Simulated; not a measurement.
# Sc2Fe2O6, r2SCAN: a self-consistent calculation at fixed positions

Program: an electronic-structure code (development build), plane waves with its own PAW datasets. The cell is disordered. It was generated, and needn't be a real material.

## Input

Lengths are in Å, energies in eV and positions fractional. Keys for the starting density, mixing and convergence are left out.

```yaml
crystal:
  lattice:
    - [4.149048, -0.15453, 0.21521]
    - [0.059724, 5.71995, -0.603075]
    - [-0.28014, 0.157835, 4.986136]
  atoms:
    - { symbol: Sc, position: [0.007841, 0.018861, 0.323439] }
    - { symbol: Sc, position: [0.510125, 0.643805, 0.124206] }
    - { symbol: Fe, position: [0.008716, 0.659156, 0.73947] }
    - { symbol: Fe, position: [0.576955, 0.243012, 0.76728] }
    - { symbol: O, position: [0.510253, 0.678239, 0.649735] }
    - { symbol: O, position: [0.314489, 0.438411, 0.492186] }
    - { symbol: O, position: [0.504237, 0.933314, 0.506456] }
    - { symbol: O, position: [0.516168, 0.218873, 0.283755] }
    - { symbol: O, position: [0.172409, 0.304053, 0.028731] }
    - { symbol: O, position: [0.284042, 0.960199, 0.904765] }
kpoints:
  mp_grid: { grid: [4, 3, 4], shift: [0.5, 0.5, 0.0] }
magnetization:
  spin_polarized: false
scf:
  occupations: { method: fermi_dirac, width: 0.0181 }
  lower_state_search: "off"
hamiltonian:
  pseudopotentials: { kind: paw }
  xc: r2scan
basis:
  ecutwfc: 500
```

## Result

- Free energy: -16649.5043 eV per cell, -1664.9504 eV per atom (its zero depends on the PAW datasets)
- Energy extrapolated to zero smearing: -16649.5008 eV per cell
- Valence electrons: 90
- k-points at the start of the run: 24
- Spin: not polarised

Electrons near each atom are the smooth valence density's integral over a sphere (radii in Å: Sc 1.40, Fe 1.40, O 0.95). The spheres may overlap, only waves up to 11 Å⁻¹ are summed, and the values aren't ionic charges.

| Atom | Electrons |
|---|---|
| Sc 1 | 9.38 |
| Sc 2 | 9.41 |
| Fe 3 | 15.49 |
| Fe 4 | 15.31 |
| O 5 | 5.56 |
| O 6 | 5.52 |
| O 7 | 5.58 |
| O 8 | 5.50 |
| O 9 | 5.48 |
| O 10 | 5.55 |

Long-wave Fourier components of the smooth valence density, as the integral over the cell of the density times exp(-iG·r), in electrons:

| h k l | d, Å | Re | Im |
|---|---|---|---|
| 0 1 0 | 5.733 | -1.64 | -0.45 |
| 0 0 1 | 4.983 | -2.15 | 15.1 |
| 1 0 0 | 4.155 | -14.3 | -7.84 |
| 0 1 -1 | 3.907 | 2.16 | 6.18 |
| 0 1 1 | 3.630 | -7.29 | -11.6 |
| 1 -1 0 | 3.418 | -0.76 | -10.8 |
| 1 1 0 | 3.314 | 2.13 | 12.4 |
| 1 0 -1 | 3.204 | 4.81 | -2.95 |
| 1 0 1 | 3.179 | -1.22 | -2.98 |
| 1 -1 1 | 2.869 | 19.2 | -22.7 |
| 0 2 0 | 2.867 | -11.4 | -12.2 |
| 1 1 -1 | 2.824 | 13.6 | -1.97 |
| 1 -1 -1 | 2.770 | -16.5 | 15.1 |
| 1 1 1 | 2.699 | -13.9 | -13.6 |

This state isn't known to be the ground state. Spin polarisation was switched off, and a magnetic state may lie much lower.
